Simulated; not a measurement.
# Cu3Au, PBE0: a self-consistent calculation at fixed positions

Program: an electronic-structure code (development build), plane waves with its own PAW datasets. The cell is a known structure type with other elements put in, then strained and with its atoms displaced. It was generated, and needn't be a real material.

## Input

Lengths are in Å, energies in eV and positions fractional. Keys for the starting density, mixing and convergence are left out.

```yaml
crystal:
  lattice:
    - [3.814697, -0.030484, 0.05897]
    - [-0.030484, 3.798951, 0.023782]
    - [0.058363, 0.023538, 3.73157]
  atoms:
    - { symbol: Cu, position: [0.000324, 0.474482, 0.499994] }
    - { symbol: Cu, position: [0.49766, 0.993299, 0.477353] }
    - { symbol: Cu, position: [0.486549, 0.491644, 0.000818] }
    - { symbol: Au, position: [0.006444, 0.996612, 0.978847] }
kpoints:
  mp_grid: { grid: [3, 3, 3], shift: [0, 0, 0] }
magnetization:
  spin_polarized: false
scf:
  occupations: { method: fermi_dirac }
hamiltonian:
  pseudopotentials: { kind: paw }
  xc: pbe0
basis:
  ecutwfc: 420
```

## Result

The hybrid ran on the mesh above. Its free energy and density were then corrected to a 5×5×5 mesh, by adding the change that a PBE run showed between the two meshes.

- Free energy: -33022.2946 eV per cell, -8255.5736 eV per atom (its zero depends on the PAW datasets)
- Valence electrons: 76
- k-points at the start of the run: 14
- Spin: not polarised

Electrons near each atom are the smooth valence density's integral over a sphere (radii in Å: Cu 1.40, Au 1.40). The spheres may overlap, only waves up to 11 Å⁻¹ are summed, and the values aren't ionic charges.

| Atom | Electrons |
|---|---|
| Cu 1 | 18.72 |
| Cu 2 | 18.71 |
| Cu 3 | 18.69 |
| Au 4 | 18.08 |

Long-wave Fourier components of the smooth valence density, as its integral over the cell times exp(-iG·r), in electrons:

| h k l | d, Å | Re | Im |
|---|---|---|---|
| 1 0 0 | 3.813 | -2.01 | -2.19 |
| 0 1 0 | 3.798 | -1.86 | -2.43 |
| 0 0 1 | 3.730 | -2.09 | -0.51 |
| 1 -1 0 | 2.713 | -3.14 | 2.43 |
| 1 0 1 | 2.709 | -3.49 | 2.09 |
| 0 1 1 | 2.679 | -3.41 | 0.63 |
| 1 1 0 | 2.669 | -3.30 | -1.28 |
| 0 1 -1 | 2.644 | -3.56 | 1.62 |
| 1 0 -1 | 2.626 | -3.66 | -4.71 |
| 1 -1 1 | 2.208 | 44.8 | 0.34 |
| 1 1 1 | 2.203 | 44.5 | 6.91 |
| 1 -1 -1 | 2.181 | 44.1 | -5.14 |
| 1 1 -1 | 2.140 | 43.6 | 1.39 |
| 2 0 0 | 1.907 | 39.3 | 1.61 |

This state isn't known to be the ground state.
